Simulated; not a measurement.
# Pt4Sb4, a composed functional: a self-consistent calculation at fixed positions

Program: an electronic-structure code (development build), plane waves with its own PAW datasets. The cell is a known structure type with other elements put in, at an estimated volume. It was generated, and needn't be a real material.

## Input

Lengths are in Å, energies in eV and positions fractional. Keys for the starting density, mixing and convergence are left out.

```yaml
crystal:
  lattice:
    - [6.643373, 0.0, 0.0]
    - [0.0, 6.254897, 0.0]
    - [0.0, 0.0, 4.038621]
  atoms:
    - { symbol: Pt, position: [0.195, 0.01, 0.25] }
    - { symbol: Pt, position: [0.805, 0.99, 0.75] }
    - { symbol: Pt, position: [0.695, 0.49, 0.75] }
    - { symbol: Pt, position: [0.305, 0.51, 0.25] }
    - { symbol: Sb, position: [0.59, 0.195, 0.25] }
    - { symbol: Sb, position: [0.41, 0.805, 0.75] }
    - { symbol: Sb, position: [0.09, 0.305, 0.75] }
    - { symbol: Sb, position: [0.91, 0.695, 0.25] }
kpoints:
  mp_grid: { grid: [2, 2, 3], shift: [0, 0, 0] }
magnetization:
  spin_polarized: false
scf:
  occupations: { method: fermi_dirac, width: 0.0556 }
hamiltonian:
  pseudopotentials: { kind: paw }
  xc:
    exchange: pbe
    correlation: pbe
    exx: [{ coeff: 0.249, omega: 0.858 }, { coeff: 0.103 }]
basis:
  ecutwfc: 420
```

## Result

The hybrid ran on the mesh above. Its free energy and density were then corrected to a 3×3×5 mesh, by adding the change that a PBE run showed between the two meshes.

- Free energy: -76051.3135 eV per cell, -9506.4142 eV per atom (its zero depends on the PAW datasets)
- Valence electrons: 132
- k-points at the start of the run: 8
- Spin: not polarised

Electrons near each atom are the smooth valence density's integral over a sphere (radii in Å: Pt 1.40, Sb 1.40). The spheres may overlap, only waves up to 11 Å⁻¹ are summed, and the values aren't ionic charges.

| Atom | Electrons |
|---|---|
| Pt 1 | 17.01 |
| Pt 2 | 17.01 |
| Pt 3 | 17.01 |
| Pt 4 | 17.01 |
| Sb 5 | 13.08 |
| Sb 6 | 13.08 |
| Sb 7 | 13.08 |
| Sb 8 | 13.08 |

Long-wave Fourier components of the smooth valence density, as the integral over the cell of the density times exp(-iG·r), in electrons:

| h k l | d, Å | Re | Im |
|---|---|---|---|
| 1 1 0 | 4.554 | 6.22 | 0.00 |
| 1 -1 0 | 4.554 | 6.22 | 0.00 |
| 1 0 1 | 3.451 | -25.0 | 0.00 |
| 1 0 -1 | 3.451 | 25.0 | 0.00 |
| 2 0 0 | 3.322 | -20.4 | 0.00 |
| 0 2 0 | 3.127 | 16.9 | 0.00 |
| 1 1 1 | 3.022 | 27.3 | 0.00 |
| 1 1 -1 | 3.022 | -27.3 | 0.00 |
| 1 -1 1 | 3.022 | -27.3 | 0.00 |
| 1 -1 -1 | 3.022 | 27.3 | 0.00 |
| 2 1 0 | 2.934 | -31.2 | 0.00 |
| 2 -1 0 | 2.934 | 31.2 | 0.00 |
| 1 2 0 | 2.830 | 6.69 | 0.00 |
| 1 -2 0 | 2.830 | -6.69 | 0.00 |

This state isn't known to be the ground state.
